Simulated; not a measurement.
# Nb2Cu2S8Hg4, r2SCAN: a self-consistent calculation at fixed positions

Program: an electronic-structure code (development build), plane waves with its own PAW datasets. The cell is a known structure type with other elements put in, at an estimated volume. It was generated, and needn't be a real material.

## Input

Lengths are in Å, energies in eV and positions fractional. Keys for the starting density, mixing and convergence are left out.

```yaml
crystal:
  lattice:
    - [-5.281919, 0.0, 0.0]
    - [2.640959, 0.0, 11.257749]
    - [2.640959, 6.374306, 0.0]
  atoms:
    - { symbol: Nb, position: [0.625, 0.25, 0.25] }
    - { symbol: Nb, position: [0.375, 0.75, 0.75] }
    - { symbol: Cu, position: [0.125, 0.25, 0.25] }
    - { symbol: Cu, position: [0.875, 0.75, 0.75] }
    - { symbol: S, position: [0.9089, 0.1414, 0.445] }
    - { symbol: S, position: [0.2325, 0.1414, 0.055] }
    - { symbol: S, position: [0.8225, 0.3586, 0.055] }
    - { symbol: S, position: [0.5361, 0.3586, 0.445] }
    - { symbol: S, position: [0.0911, 0.8586, 0.555] }
    - { symbol: S, position: [0.7675, 0.8586, 0.945] }
    - { symbol: S, position: [0.1775, 0.6414, 0.945] }
    - { symbol: S, position: [0.4639, 0.6414, 0.555] }
    - { symbol: Hg, position: [0.1972, 0.3944, 0.75] }
    - { symbol: Hg, position: [0.5528, 0.1056, 0.75] }
    - { symbol: Hg, position: [0.8028, 0.6056, 0.25] }
    - { symbol: Hg, position: [0.4472, 0.8944, 0.25] }
kpoints:
  mp_grid: { grid: [4, 2, 3], shift: [0.0, 0.5, 0.0] }
magnetization:
  spin_polarized: false
scf:
  occupations: { method: gaussian, width: 0.2071 }
  lower_state_search: "off"
hamiltonian:
  pseudopotentials: { kind: paw }
  xc: r2scan
basis:
  ecutwfc: 500
```

## Result

- Free energy: -84951.0223 eV per cell, -5309.4389 eV per atom (its zero depends on the PAW datasets)
- Energy extrapolated to zero smearing: -84950.9322 eV per cell
- Valence electrons: 192
- k-points at the start of the run: 12
- Spin: not polarised

Electrons near each atom are the smooth valence density's integral over a sphere (radii in Å: Nb 1.40, Cu 1.40, S 1.32, Hg 1.40). The spheres may overlap, only waves up to 11 Å⁻¹ are summed, and the values aren't ionic charges.

| Atom | Electrons |
|---|---|
| Nb 1 | 12.34 |
| Nb 2 | 12.34 |
| Cu 3 | 19.21 |
| Cu 4 | 19.21 |
| S 5 | 5.53 |
| S 6 | 5.53 |
| S 7 | 5.53 |
| S 8 | 5.53 |
| S 9 | 5.53 |
| S 10 | 5.53 |
| S 11 | 5.53 |
| S 12 | 5.53 |
| Hg 13 | 18.41 |
| Hg 14 | 18.41 |
| Hg 15 | 18.41 |
| Hg 16 | 18.41 |

Long-wave Fourier components of the smooth valence density, as its integral over the cell times exp(-iG·r), in electrons:

| h k l | d, Å | Re | Im |
|---|---|---|---|
| 0 2 0 | 5.629 | -46.9 | 0.00 |
| 0 1 1 | 5.547 | -23.2 | 0.00 |
| 0 1 -1 | 5.547 | 23.2 | 0.00 |
| 1 0 0 | 4.769 | -6.54 | 0.00 |
| 1 0 -1 | 4.769 | -6.54 | 0.00 |
| 1 -1 0 | 4.769 | -6.54 | 0.00 |
| 1 -1 -1 | 4.769 | 6.54 | 0.00 |
| 1 1 0 | 4.091 | -41.3 | 0.00 |
| 1 1 -1 | 4.091 | 41.3 | 0.00 |
| 1 -2 0 | 4.091 | -41.3 | 0.00 |
| 1 -2 -1 | 4.091 | -41.3 | 0.00 |
| 1 2 0 | 3.309 | 8.57 | 0.00 |
| 1 2 -1 | 3.309 | 8.57 | 0.00 |
| 1 -3 0 | 3.309 | 8.57 | 0.00 |

This state isn't known to be the ground state.
